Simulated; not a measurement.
# Ir4Er2, a composed functional +U: a self-consistent calculation at fixed positions

Program: an electronic-structure code (development build), plane waves with its own PAW datasets. The cell is strained, with displaced atoms. It was generated, and needn't be a real material.

## Input

Lengths are in Å, energies in eV and positions fractional. Keys for the starting density, mixing and convergence are left out.

```yaml
crystal:
  lattice:
    - [-0.022928, 3.773385, 3.780645]
    - [3.840012, -0.025448, 3.783166]
    - [3.833637, 3.769531, -0.019073]
  atoms:
    - { symbol: Ir, position: [0.672195, 0.60625, 0.608332] }
    - { symbol: Ir, position: [0.112891, 0.633961, 0.640233] }
    - { symbol: Ir, position: [0.589822, 0.622061, 0.172358] }
    - { symbol: Ir, position: [0.664297, 0.064979, 0.659268] }
    - { symbol: Er, position: [0.98787, 0.001954, 0.985156] }
    - { symbol: Er, position: [0.217988, 0.245514, 0.25169] }
kpoints:
  mp_grid: { grid: [4, 4, 4], shift: [0.0, 0.5, 0.5] }
magnetization:
  spin_polarized: false
scf:
  occupations: { method: gaussian, width: 0.0113 }
hamiltonian:
  pseudopotentials: { kind: paw }
  xc:
    exchange: { pbe: { weight: 1.0, kappa: 0.674, mu: 0.2553 } }
    correlation: pbe
  hubbard:
    projectors: all-electron-ortho-atomic
    sites: [{ species: Er, l: f, u: 4.3, j: 0.89 }]
basis:
  ecutwfc: 420
```

## Result

- Free energy: -72181.3864 eV per cell, -12030.2311 eV per atom (its zero depends on the PAW datasets)
- Energy extrapolated to zero smearing: -72181.3862 eV per cell
- Valence electrons: 112
- k-points at the start of the run: 32
- Spin: not polarised

Electrons near each atom are the smooth valence density's integral over a sphere (radii in Å: Ir 1.40, Er 1.40). The spheres may overlap, only waves up to 11 Å⁻¹ are summed, and the values aren't ionic charges.

| Atom | Electrons |
|---|---|
| Ir 1 | 16.13 |
| Ir 2 | 16.23 |
| Ir 3 | 16.10 |
| Ir 4 | 16.20 |
| Er 5 | 20.14 |
| Er 6 | 20.13 |

Eigenvalues of the Hubbard occupation matrices (for one spin):

- Er 5 4f: 0.02 0.91 0.95 0.97 0.99 1.00 1.00
- Er 6 4f: 0.02 0.88 0.96 0.98 0.99 1.00 1.00

Long-wave Fourier components of the smooth valence density, as its integral over the cell times exp(-iG·r), in electrons:

| h k l | d, Å | Re | Im |
|---|---|---|---|
| 0 1 0 | 4.410 | 1.75 | 3.87 |
| 1 0 0 | 4.406 | 7.20 | 5.33 |
| 0 0 1 | 4.400 | -2.01 | 1.78 |
| 1 1 1 | 4.371 | -6.16 | 2.97 |
| 0 1 1 | 3.848 | 2.20 | 0.89 |
| 1 1 0 | 3.791 | -0.68 | -2.30 |
| 1 0 1 | 3.784 | -6.45 | 1.12 |
| 1 -1 0 | 2.709 | 27.6 | 5.82 |
| 1 0 -1 | 2.707 | 27.3 | -7.14 |
| 1 2 1 | 2.695 | 26.6 | 0.76 |
| 1 1 2 | 2.688 | 26.1 | 4.88 |
| 0 1 -1 | 2.686 | 28.7 | -8.20 |
| 2 1 1 | 2.671 | 25.2 | 10.4 |
| 1 -1 -1 | 2.320 | 15.5 | 25.6 |

This state isn't known to be the ground state.
